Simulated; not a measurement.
# Ba2CuWO6, PBE +U: a self-consistent calculation at fixed positions

Program: an electronic-structure code (development build), plane waves with its own PAW datasets. The cell is strained, with displaced atoms. It was generated, and needn't be a real material.

## Input

Lengths are in Å, energies in eV and positions fractional. Keys for the starting density, mixing and convergence are left out.

```yaml
crystal:
  lattice:
    - [0.084907, 5.820985, -0.07186]
    - [5.700703, 0.084907, -0.09537]
    - [2.966818, 3.008713, -4.517284]
  atoms:
    - { symbol: Ba, position: [0.756092, 0.186847, 0.485721] }
    - { symbol: Ba, position: [0.245783, 0.753455, 0.534082] }
    - { symbol: Cu, position: [0.001304, 0.039884, 0.96896], spin: 1.0 }
    - { symbol: W, position: [0.493615, 0.493471, 0.010473], spin: -1.0 }
    - { symbol: O, position: [0.23086, 0.272389, 0.051076] }
    - { symbol: O, position: [0.299532, 0.752021, 0.986261] }
    - { symbol: O, position: [0.77335, 0.726866, 0.013805] }
    - { symbol: O, position: [0.739386, 0.241556, 0.971887] }
    - { symbol: O, position: [0.347352, 0.311816, 0.393167] }
    - { symbol: O, position: [0.724522, 0.722469, 0.53199] }
kpoints:
  mp_grid: { grid: [4, 4, 4], shift: [0.0, 0.5, 0.0] }
magnetization:
  spin_polarized: true
scf:
  occupations: { method: cold, width: 0.0949 }
hamiltonian:
  pseudopotentials: { kind: paw }
  xc: pbe
  hubbard:
    sites: [{ species: Cu, l: d, u_eff: 3.67 }]
    projectors: all-electron-ortho-atomic
basis:
  ecutwfc: 420
```

## Result

- Free energy: -32318.5307 eV per cell, -3231.8531 eV per atom (its zero depends on the PAW datasets)
- Energy extrapolated to zero smearing: -32318.5307 eV per cell
- Valence electrons: 89
- k-points at the start of the run: 32
- Spin: collinear
- Total spin moment of the cell: about 1.0 μB

Electrons near each atom are the smooth valence density's integral over a sphere (radii in Å: Ba 1.40, Cu 1.40, W 1.40, O 0.95). The spheres may overlap, only waves up to 11 Å⁻¹ are summed, and the values aren't ionic charges. The spin moments are the program's own, from other spheres that don't overlap.

| Atom | Electrons | Spin moment, μB |
|---|---|---|
| Ba 1 | 7.44 | 0.00 |
| Ba 2 | 7.35 | 0.00 |
| Cu 3 | 18.43 | 0.55 |
| W 4 | 13.78 | 0.01 |
| O 5 | 5.75 | 0.04 |
| O 6 | 5.74 | 0.04 |
| O 7 | 5.60 | 0.17 |
| O 8 | 5.69 | 0.12 |
| O 9 | 5.86 | 0.01 |
| O 10 | 5.62 | 0.02 |

Eigenvalues of the Hubbard occupation matrices (spin up; spin down):

- Cu 3 3d: 0.99 0.99 1.00 1.00 1.00; 0.47 0.99 0.99 1.00 1.00

Long-wave Fourier components of the smooth valence density, as its integral over the cell times exp(-iG·r), in electrons:

| h k l | d, Å | Re | Im |
|---|---|---|---|
| 1 0 1 | 4.918 | 4.73 | 3.13 |
| 0 1 1 | 4.865 | -1.60 | -0.80 |
| 1 0 0 | 4.810 | 2.31 | 0.85 |
| 0 1 0 | 4.722 | 4.32 | -3.62 |
| 0 0 1 | 4.431 | 26.0 | 0.25 |
| 1 1 1 | 4.130 | 25.4 | -0.55 |
| 1 -1 0 | 4.013 | 24.9 | 5.90 |
| 1 1 2 | 3.085 | 19.7 | 5.74 |
| 1 -1 -1 | 2.984 | 20.0 | 7.02 |
| 1 -1 1 | 2.965 | 17.9 | 1.13 |
| 1 1 0 | 2.961 | 20.4 | -0.38 |
| 2 0 1 | 2.909 | 19.1 | 3.35 |
| 0 2 1 | 2.848 | 17.5 | -2.29 |
| 1 0 2 | 2.660 | 5.80 | 6.81 |

This state isn't known to be the ground state.
